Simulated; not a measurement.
# MgZnAg2, r2SCAN: a self-consistent calculation at fixed positions

Program: an electronic-structure code (development build), plane waves with its own PAW datasets. The cell is strained, with displaced atoms. It was generated, and needn't be a real material.

## Input

Lengths are in Å, energies in eV and positions fractional. Keys for the starting density, mixing and convergence are left out.

```yaml
crystal:
  lattice:
    - [0.000556, 3.220867, 3.220568]
    - [3.222027, 0.001332, 3.219793]
    - [3.221322, 3.219386, 0.002038]
  atoms:
    - { symbol: Mg, position: [0.998572, 0.050683, 0.938937] }
    - { symbol: Zn, position: [0.492226, 0.491192, 0.554394] }
    - { symbol: Ag, position: [0.231873, 0.259888, 0.283782] }
    - { symbol: Ag, position: [0.762539, 0.716499, 0.743167] }
kpoints:
  mp_grid: { grid: [5, 5, 5], shift: [0.0, 0.0, 0.0] }
magnetization:
  spin_polarized: false
scf:
  occupations: { method: fermi_dirac, width: 0.0912 }
  lower_state_search: "off"
hamiltonian:
  pseudopotentials: { kind: paw }
  xc: r2scan
basis:
  ecutwfc: 500
```

## Result

- Free energy: -20460.0511 eV per cell, -5115.0128 eV per atom (its zero depends on the PAW datasets)
- Energy extrapolated to zero smearing: -20460.0385 eV per cell
- Valence electrons: 60
- k-points at the start of the run: 63
- Spin: not polarised

Electrons near each atom are the smooth valence density's integral over a sphere (radii in Å: Mg 1.40, Zn 1.40, Ag 1.40). The spheres may overlap, only waves up to 11 Å⁻¹ are summed, and the values aren't ionic charges.

| Atom | Electrons |
|---|---|
| Mg 1 | 9.16 |
| Zn 2 | 11.25 |
| Ag 3 | 18.18 |
| Ag 4 | 18.20 |

Long-wave Fourier components of the smooth valence density, as its integral over the cell times exp(-iG·r), in electrons:

| h k l | d, Å | Re | Im |
|---|---|---|---|
| 1 1 1 | 3.720 | 3.44 | 2.83 |
| 1 0 0 | 3.719 | 1.17 | -0.34 |
| 0 1 0 | 3.718 | -5.94 | -3.27 |
| 0 0 1 | 3.716 | -5.33 | 6.40 |
| 0 1 1 | 3.221 | -9.91 | -1.74 |
| 1 0 1 | 3.220 | -11.3 | 2.08 |
| 1 1 0 | 3.219 | -10.7 | -3.79 |
| 1 2 1 | 2.277 | 31.5 | -1.25 |
| 2 1 1 | 2.277 | 32.6 | -0.33 |
| 1 -1 0 | 2.277 | 31.9 | 0.86 |
| 1 1 2 | 2.277 | 30.1 | -2.58 |
| 1 0 -1 | 2.277 | 31.2 | 2.37 |
| 0 1 -1 | 2.275 | 30.5 | 1.86 |
| 1 2 2 | 1.943 | -6.52 | 3.94 |

This state isn't known to be the ground state.
